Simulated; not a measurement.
# ZnO6BaSr, r2SCAN: a self-consistent calculation at fixed positions

Program: an electronic-structure code (development build), plane waves with its own PAW datasets. The cell is a crystal's, with a point defect. It was generated, and needn't be a real material.

## Input

Lengths are in Å, energies in eV and positions fractional. Keys for the starting density, mixing and convergence are left out.

```yaml
crystal:
  lattice:
    - [5.892167, 0.12358, 0.051656]
    - [3.010767, 5.198246, -0.119627]
    - [2.981157, 1.619708, 4.803055]
  atoms:
    - { symbol: Zn, position: [0.516193, 0.471743, 0.497808] }
    - { symbol: O, position: [0.704212, 0.726059, 0.289137] }
    - { symbol: O, position: [0.234339, 0.760508, 0.706071] }
    - { symbol: O, position: [0.753482, 0.29031, 0.70104] }
    - { symbol: O, position: [0.283203, 0.258374, 0.71952] }
    - { symbol: O, position: [0.290999, 0.735962, 0.262811] }
    - { symbol: O, position: [0.748047, 0.252679, 0.306462] }
    - { symbol: Ba, position: [0.23935, 0.229067, 0.252629] }
    - { symbol: Sr, position: [0.028758, 0.979523, 8.7e-05] }
kpoints:
  mp_grid: { grid: [4, 4, 4], shift: [0.5, 0.5, 0.5] }
magnetization:
  spin_polarized: false
scf:
  occupations: { method: fermi_dirac }
  lower_state_search: "off"
hamiltonian:
  pseudopotentials: { kind: paw }
  xc: r2scan
total_charge: 1
basis:
  ecutwfc: 500
```

## Result

- Free energy: -16251.2532 eV per cell, -1805.6948 eV per atom (its zero depends on the PAW datasets)
- Energy extrapolated to zero smearing: -16251.0309 eV per cell
- Valence electrons: 67
- k-points at the start of the run: 32
- Spin: not polarised

Electrons near each atom are the smooth valence density's integral over a sphere (radii in Å: Zn 1.40, O 0.95, Ba 1.40, Sr 1.40). The spheres may overlap, only waves up to 11 Å⁻¹ are summed, and the values aren't ionic charges.

| Atom | Electrons |
|---|---|
| Zn 1 | 13.05 |
| O 2 | 5.38 |
| O 3 | 5.41 |
| O 4 | 5.42 |
| O 5 | 5.43 |
| O 6 | 5.41 |
| O 7 | 5.56 |
| Ba 8 | 7.32 |
| Sr 9 | 8.34 |

Long-wave Fourier components of the smooth valence density, as its integral over the cell times exp(-iG·r), in electrons:

| h k l | d, Å | Re | Im |
|---|---|---|---|
| 0 1 0 | 4.927 | -4.65 | -7.02 |
| 1 1 1 | 4.850 | -10.5 | 4.93 |
| 0 0 1 | 4.819 | -10.8 | -6.28 |
| 1 0 0 | 4.695 | -6.02 | -6.14 |
| 1 1 0 | 4.252 | 21.2 | -3.72 |
| 1 0 1 | 4.212 | 20.4 | -1.73 |
| 0 1 1 | 4.067 | 20.6 | 3.32 |
| 0 1 -1 | 3.042 | 8.20 | 3.47 |
| 1 2 1 | 3.001 | 7.61 | 1.56 |
| 2 1 1 | 2.945 | 7.69 | 1.14 |
| 1 1 2 | 2.938 | 9.32 | 1.87 |
| 1 -1 0 | 2.913 | 7.03 | -4.29 |
| 1 0 -1 | 2.881 | 7.89 | -4.89 |
| 1 2 0 | 2.602 | -2.46 | 1.75 |

This state isn't known to be the ground state.
